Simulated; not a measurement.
# NaO2Rh, r2SCAN with spin-orbit coupling: a self-consistent calculation at fixed positions

Program: an electronic-structure code (development build), plane waves with its own PAW datasets. The cell matches entry 1540092 of the Crystallography Open Database, at 1.009 times its volume per atom.

## Input

Lengths are in Å, energies in eV and positions fractional. Keys for the starting density, mixing and convergence are left out.

```yaml
crystal:
  lattice:
    - [3.105964, 0.0, 0.0]
    - [-1.552982, 2.689846, 0.0]
    - [0.0, -1.793227, 5.190643]
  atoms:
    - { symbol: Na, position: [0.0, 0.0, 0.0] }
    - { symbol: O, position: [0.234, 0.468, 0.702] }
    - { symbol: O, position: [0.766, 0.532, 0.298] }
    - { symbol: Rh, position: [0.5, 0.0, 0.5], spin: 1, spin_axis: [0.0, -0.32654, 0.94518] }
kpoints:
  mp_grid: { grid: [7, 7, 4], shift: [0.0, 0.5, 0.5] }
magnetization:
  noncollinear: true
  spin_orbit: true
scf:
  occupations: { method: fermi_dirac }
hamiltonian:
  pseudopotentials: { kind: paw_fr }
  xc: r2scan
basis:
  ecutwfc: 500
```

## Result

- Free energy: -9034.2698 eV per cell, -2258.5674 eV per atom (its zero depends on the PAW datasets)
- Energy extrapolated to zero smearing: -9034.2698 eV per cell
- Valence electrons: 38
- k-points at the start of the run: 56
- Spin: spinor wavefunctions, with every site's spin moment under 0.01 μB

Electrons near each atom are the smooth valence density's integral over a sphere (radii in Å: Na 1.40, O 0.95, Rh 1.40). The spheres may overlap, only waves up to 11 Å⁻¹ are summed, and the values aren't ionic charges.

| Atom | Electrons |
|---|---|
| Na 1 | 8.50 |
| O 2 | 5.71 |
| O 3 | 5.71 |
| Rh 4 | 16.54 |

Long-wave Fourier components of the smooth valence density, as its integral over the cell times exp(-iG·r), in electrons:

| h k l | d, Å | Re | Im |
|---|---|---|---|
| 0 0 1 | 5.191 | -9.60 | 0.00 |
| 0 1 -1 | 2.651 | -2.40 | 0.00 |
| 1 0 0 | 2.651 | -2.40 | 0.00 |
| 1 -1 0 | 2.651 | -2.40 | 0.00 |
| 0 0 2 | 2.595 | 8.84 | 0.00 |
| 0 1 0 | 2.542 | 7.56 | 0.00 |
| 1 0 -1 | 2.542 | 7.56 | 0.00 |
| 1 -1 1 | 2.542 | 7.56 | 0.00 |
| 1 0 1 | 2.213 | 19.8 | 0.00 |
| 1 -1 -1 | 2.213 | 19.8 | 0.00 |
| 0 1 -2 | 2.213 | 19.8 | 0.00 |
| 0 1 1 | 2.036 | 1.40 | 0.00 |
| 1 0 -2 | 2.036 | 1.40 | 0.00 |
| 1 -1 2 | 2.036 | 1.40 | 0.00 |

This state isn't known to be the ground state.
